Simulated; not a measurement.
# Au2Ag2Te4, PBE: a self-consistent calculation at fixed positions

Program: an electronic-structure code (development build), plane waves with its own PAW datasets. The cell matches entry 9003557 of the Crystallography Open Database, at 1.033 times its volume per atom.

## Input

Lengths are in Å, energies in eV and positions fractional. Keys for the starting density, mixing and convergence are left out.

```yaml
crystal:
  lattice:
    - [5.180179, 0.0, 0.0]
    - [0.0, 4.46745, 0.0]
    - [0.005247, 0.0, 7.518539]
  atoms:
    - { symbol: Au, position: [0.0, 0.0, 0.0] }
    - { symbol: Au, position: [0.0, 0.0, 0.5] }
    - { symbol: Ag, position: [0.5, 0.5, 0.0] }
    - { symbol: Ag, position: [0.5, 0.5, 0.5] }
    - { symbol: Te, position: [0.6277, 0.0, 0.2509] }
    - { symbol: Te, position: [0.3723, 0.0, 0.7491] }
    - { symbol: Te, position: [0.1089, 0.5, 0.2582] }
    - { symbol: Te, position: [0.8911, 0.5, 0.7418] }
kpoints:
  mp_grid: { grid: [4, 4, 3], shift: [0.5, 0.5, 0.0] }
magnetization:
  spin_polarized: false
scf:
  occupations: { method: fermi_dirac }
  lower_state_search: "off"
hamiltonian:
  pseudopotentials: { kind: paw }
  xc: pbe
basis:
  ecutwfc: 420
```

## Result

- Free energy: -69397.3476 eV per cell, -8674.6685 eV per atom (its zero depends on the PAW datasets)
- Energy extrapolated to zero smearing: -69397.2830 eV per cell
- Valence electrons: 140
- k-points at the start of the run: 12
- Spin: not polarised

Electrons near each atom are the smooth valence density's integral over a sphere (radii in Å: Au 1.40, Ag 1.40, Te 1.40). The spheres may overlap, only waves up to 11 Å⁻¹ are summed, and the values aren't ionic charges.

| Atom | Electrons |
|---|---|
| Au 1 | 17.88 |
| Au 2 | 17.92 |
| Ag 3 | 18.06 |
| Ag 4 | 18.11 |
| Te 5 | 14.13 |
| Te 6 | 14.13 |
| Te 7 | 14.10 |
| Te 8 | 14.10 |

Long-wave Fourier components of the smooth valence density, as its integral over the cell times exp(-iG·r), in electrons:

| h k l | d, Å | Re | Im |
|---|---|---|---|
| 0 0 1 | 7.519 | -1.64 | 0.00 |
| 1 0 0 | 5.180 | 1.31 | 0.00 |
| 0 1 0 | 4.468 | -1.07 | 0.00 |
| 1 0 1 | 4.267 | 1.22 | 0.00 |
| 1 0 -1 | 4.264 | -2.91 | 0.00 |
| 0 1 1 | 3.841 | 1.04 | 0.00 |
| 0 1 -1 | 3.841 | 1.04 | 0.00 |
| 0 0 2 | 3.759 | 12.4 | 0.00 |
| 1 1 0 | 3.383 | 22.8 | 0.00 |
| 1 -1 0 | 3.383 | 22.8 | 0.00 |
| 1 1 1 | 3.086 | 26.7 | 0.00 |
| 1 -1 1 | 3.086 | 26.7 | 0.00 |
| 1 1 -1 | 3.085 | -25.0 | 0.00 |
| 1 -1 -1 | 3.085 | -25.0 | 0.00 |

This state isn't known to be the ground state.
